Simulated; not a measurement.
# Fe2Cr4S8, PBE: a self-consistent calculation at fixed positions

Program: an electronic-structure code (development build), plane waves with its own PAW datasets. The cell is a known structure type with other elements put in, then strained and with its atoms displaced. It was generated, and needn't be a real material.

## Input

Lengths are in Å, energies in eV and positions fractional. Keys for the starting density, mixing and convergence are left out.

```yaml
crystal:
  lattice:
    - [-0.033816, 4.952731, 4.98907]
    - [5.007608, -0.025961, 4.981215]
    - [5.002248, 4.939517, -0.020602]
  atoms:
    - { symbol: Fe, position: [0.147649, 0.101089, 0.119819] }
    - { symbol: Fe, position: [0.865212, 0.909981, 0.844973] }
    - { symbol: Cr, position: [0.499846, 0.498831, 0.481805] }
    - { symbol: Cr, position: [0.000121, 0.505557, 0.482154] }
    - { symbol: Cr, position: [0.509753, 0.487173, 0.034371] }
    - { symbol: Cr, position: [0.501136, 0.999765, 0.495053] }
    - { symbol: S, position: [0.246799, 0.268078, 0.259043] }
    - { symbol: S, position: [0.283498, 0.748041, 0.722229] }
    - { symbol: S, position: [0.258125, 0.239682, 0.771747] }
    - { symbol: S, position: [0.727261, 0.270086, 0.736743] }
    - { symbol: S, position: [0.722962, 0.270105, 0.239821] }
    - { symbol: S, position: [0.71283, 0.742884, 0.748361] }
    - { symbol: S, position: [0.254234, 0.717114, 0.270162] }
    - { symbol: S, position: [0.722692, 0.758416, 0.283538] }
kpoints:
  mp_grid: { grid: [3, 3, 3], shift: [0.0, 0.0, 0.0] }
magnetization:
  spin_polarized: false
scf:
  occupations: { method: fermi_dirac }
  lower_state_search: "off"
hamiltonian:
  pseudopotentials: { kind: paw }
  xc: pbe
basis:
  ecutwfc: 420
```

## Result

- Free energy: -29690.8374 eV per cell, -2120.7741 eV per atom (its zero depends on the PAW datasets)
- Energy extrapolated to zero smearing: -29690.4331 eV per cell
- Valence electrons: 136
- k-points at the start of the run: 14
- Spin: not polarised

Electrons near each atom are the smooth valence density's integral over a sphere (radii in Å: Fe 1.40, Cr 1.40, S 1.32). The spheres may overlap, only waves up to 11 Å⁻¹ are summed, and the values aren't ionic charges.

| Atom | Electrons |
|---|---|
| Fe 1 | 15.97 |
| Fe 2 | 15.63 |
| Cr 3 | 13.51 |
| Cr 4 | 13.34 |
| Cr 5 | 13.69 |
| Cr 6 | 13.52 |
| S 7 | 5.42 |
| S 8 | 5.33 |
| S 9 | 5.48 |
| S 10 | 5.48 |
| S 11 | 5.56 |
| S 12 | 5.42 |
| S 13 | 5.57 |
| S 14 | 5.40 |

Long-wave Fourier components of the smooth valence density, as its integral over the cell times exp(-iG·r), in electrons:

| h k l | d, Å | Re | Im |
|---|---|---|---|
| 1 0 0 | 5.785 | -11.1 | -0.14 |
| 0 1 0 | 5.773 | -3.23 | -1.46 |
| 0 0 1 | 5.765 | -8.29 | -3.67 |
| 1 1 1 | 5.733 | 6.48 | -3.18 |
| 0 1 1 | 5.022 | 2.94 | 2.43 |
| 1 1 0 | 4.995 | 2.36 | -0.60 |
| 1 0 1 | 4.959 | -4.41 | 1.84 |
| 1 0 -1 | 3.552 | 25.0 | -4.90 |
| 1 -1 0 | 3.542 | 23.8 | -0.80 |
| 1 2 1 | 3.531 | -24.6 | 4.21 |
| 0 1 -1 | 3.524 | 24.1 | -11.8 |
| 2 1 1 | 3.515 | -24.8 | 5.42 |
| 1 1 2 | 3.515 | -25.6 | -10.9 |
| 1 -1 -1 | 3.034 | 37.8 | -1.95 |

This state isn't known to be the ground state.
